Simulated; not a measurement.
# YbGe2Pd2, a composed functional: a self-consistent calculation at fixed positions

Program: an electronic-structure code (development build), plane waves with its own PAW datasets. The cell is strained, with displaced atoms. It was generated, and needn't be a real material.

## Input

Lengths are in Å, energies in eV and positions fractional. Keys for the starting density, mixing and convergence are left out.

```yaml
crystal:
  lattice:
    - [-0.082697, 4.36666, 0.160736]
    - [4.380181, -0.082697, -0.007876]
    - [2.157935, 1.954367, -5.029353]
  atoms:
    - { symbol: Yb, position: [0.002465, 0.025987, 0.983701] }
    - { symbol: Ge, position: [0.391343, 0.316028, 0.285697] }
    - { symbol: Ge, position: [0.594529, 0.621489, 0.735206] }
    - { symbol: Pd, position: [0.743346, 0.257713, 0.474579] }
    - { symbol: Pd, position: [0.219227, 0.80096, 0.50097] }
kpoints:
  mp_grid: { grid: [5, 5, 4], shift: [0.0, 0.0, 0.0] }
magnetization:
  spin_polarized: false
scf:
  occupations: { method: tetrahedron }
  lower_state_search: standard
hamiltonian:
  pseudopotentials: { kind: paw }
  xc: { exchange: r2scan, correlation: pbe }
basis:
  ecutwfc: 500
```

## Result

- Free energy: -36380.6683 eV per cell, -7276.1337 eV per atom (its zero depends on the PAW datasets)
- Valence electrons: 88
- k-points at the start of the run: 51
- Spin: not polarised

Electrons near each atom are the smooth valence density's integral over a sphere (radii in Å: Yb 1.40, Ge 1.40, Pd 1.40). The spheres may overlap, only waves up to 11 Å⁻¹ are summed, and the values aren't ionic charges.

| Atom | Electrons |
|---|---|
| Yb 1 | 21.90 |
| Ge 2 | 13.75 |
| Ge 3 | 13.09 |
| Pd 4 | 17.67 |
| Pd 5 | 17.67 |

Long-wave Fourier components of the smooth valence density, as its integral over the cell times exp(-iG·r), in electrons:

| h k l | d, Å | Re | Im |
|---|---|---|---|
| 0 0 1 | 5.095 | -13.9 | 0.00 |
| 1 0 0 | 4.116 | 3.16 | -0.84 |
| 0 1 1 | 4.025 | -3.09 | -2.59 |
| 0 1 0 | 4.020 | 9.84 | -6.26 |
| 1 0 1 | 3.903 | 8.67 | 1.85 |
| 1 -1 0 | 3.147 | 12.7 | -7.49 |
| 1 1 1 | 3.031 | 12.1 | 1.87 |
| 1 0 -1 | 2.779 | 25.3 | -0.52 |
| 1 -1 -1 | 2.745 | 38.7 | 5.13 |
| 0 1 2 | 2.686 | 36.0 | 1.36 |
| 0 1 -1 | 2.682 | 29.3 | 0.48 |
| 1 1 0 | 2.664 | 35.5 | -4.27 |
| 1 -1 1 | 2.615 | 25.6 | 13.2 |
| 1 0 2 | 2.588 | 29.5 | 0.83 |

This state isn't known to be the ground state.
